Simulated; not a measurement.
# Te4K4Na4, r2SCAN: a self-consistent calculation at fixed positions

Program: an electronic-structure code (development build), plane waves with its own PAW datasets. The cell is a known structure type with other elements put in, at an estimated volume, with no exact symmetry. It was generated, and needn't be a real material.

## Input

Lengths are in Å, energies in eV and positions fractional. Keys for the starting density, mixing and convergence are left out.

```yaml
crystal:
  lattice:
    - [8.50549607, 0.02664113, 0.05883153]
    - [0.01605177, 5.09830449, -0.04997645]
    - [0.06396746, -0.09018924, 9.09474189]
  atoms:
    - { symbol: Te, position: [0.296156, 0.268861, 0.918805] }
    - { symbol: Te, position: [0.222866, 0.748613, 0.388259] }
    - { symbol: Te, position: [0.777025, 0.258509, 0.596688] }
    - { symbol: Te, position: [0.720693, 0.67959, 0.084399] }
    - { symbol: K, position: [0.023713, 0.226388, 0.18143] }
    - { symbol: K, position: [0.503049, 0.763246, 0.7146] }
    - { symbol: K, position: [0.498748, 0.256767, 0.31496] }
    - { symbol: K, position: [0.972068, 0.791745, 0.794737] }
    - { symbol: Na, position: [0.152665, 0.214701, 0.558851] }
    - { symbol: Na, position: [0.343151, 0.753102, 0.06233] }
    - { symbol: Na, position: [0.650398, 0.247372, 0.925906] }
    - { symbol: Na, position: [0.847684, 0.723183, 0.415904] }
kpoints:
  mp_grid: { grid: [2, 4, 2], shift: [0.5, 0.0, 0.0] }
magnetization:
  spin_polarized: false
scf:
  occupations: { method: fermi_dirac }
hamiltonian:
  pseudopotentials: { kind: paw }
  xc: r2scan
basis:
  ecutwfc: 500
```

## Result

- Free energy: -40117.5013 eV per cell, -3343.1251 eV per atom (its zero depends on the PAW datasets)
- Energy extrapolated to zero smearing: -40117.5013 eV per cell
- Valence electrons: 136
- k-points at the start of the run: 8
- Spin: not polarised

Electrons near each atom are the smooth valence density's integral over a sphere (radii in Å: Te 1.40, K 1.40, Na 1.40). The spheres may overlap, only waves up to 11 Å⁻¹ are summed, and the values aren't ionic charges.

| Atom | Electrons |
|---|---|
| Te 1 | 14.23 |
| Te 2 | 14.21 |
| Te 3 | 14.21 |
| Te 4 | 14.22 |
| K 5 | 7.84 |
| K 6 | 7.83 |
| K 7 | 7.83 |
| K 8 | 7.83 |
| Na 9 | 8.27 |
| Na 10 | 8.34 |
| Na 11 | 8.37 |
| Na 12 | 8.26 |

Long-wave Fourier components of the smooth valence density, as the integral over the cell of the density times exp(-iG·r), in electrons:

| h k l | d, Å | Re | Im |
|---|---|---|---|
| 0 0 1 | 9.093 | 3.14 | -1.17 |
| 1 0 0 | 8.505 | -2.09 | 0.48 |
| 1 0 1 | 6.255 | -22.1 | -2.68 |
| 1 0 -1 | 6.168 | -11.0 | 1.37 |
| 0 1 0 | 5.098 | -4.29 | -1.28 |
| 0 0 2 | 4.546 | 18.0 | 3.07 |
| 0 1 -1 | 4.484 | -19.9 | -3.97 |
| 0 1 1 | 4.409 | 10.5 | 4.90 |
| 1 1 0 | 4.385 | 3.34 | -4.98 |
| 1 -1 0 | 4.360 | 4.00 | -8.23 |
| 2 0 0 | 4.252 | -29.8 | 2.27 |
| 1 0 2 | 4.033 | 21.3 | -4.71 |
| 1 0 -2 | 3.986 | -23.7 | 3.09 |
| 1 -1 1 | 3.969 | 14.0 | 0.16 |

This state isn't known to be the ground state.
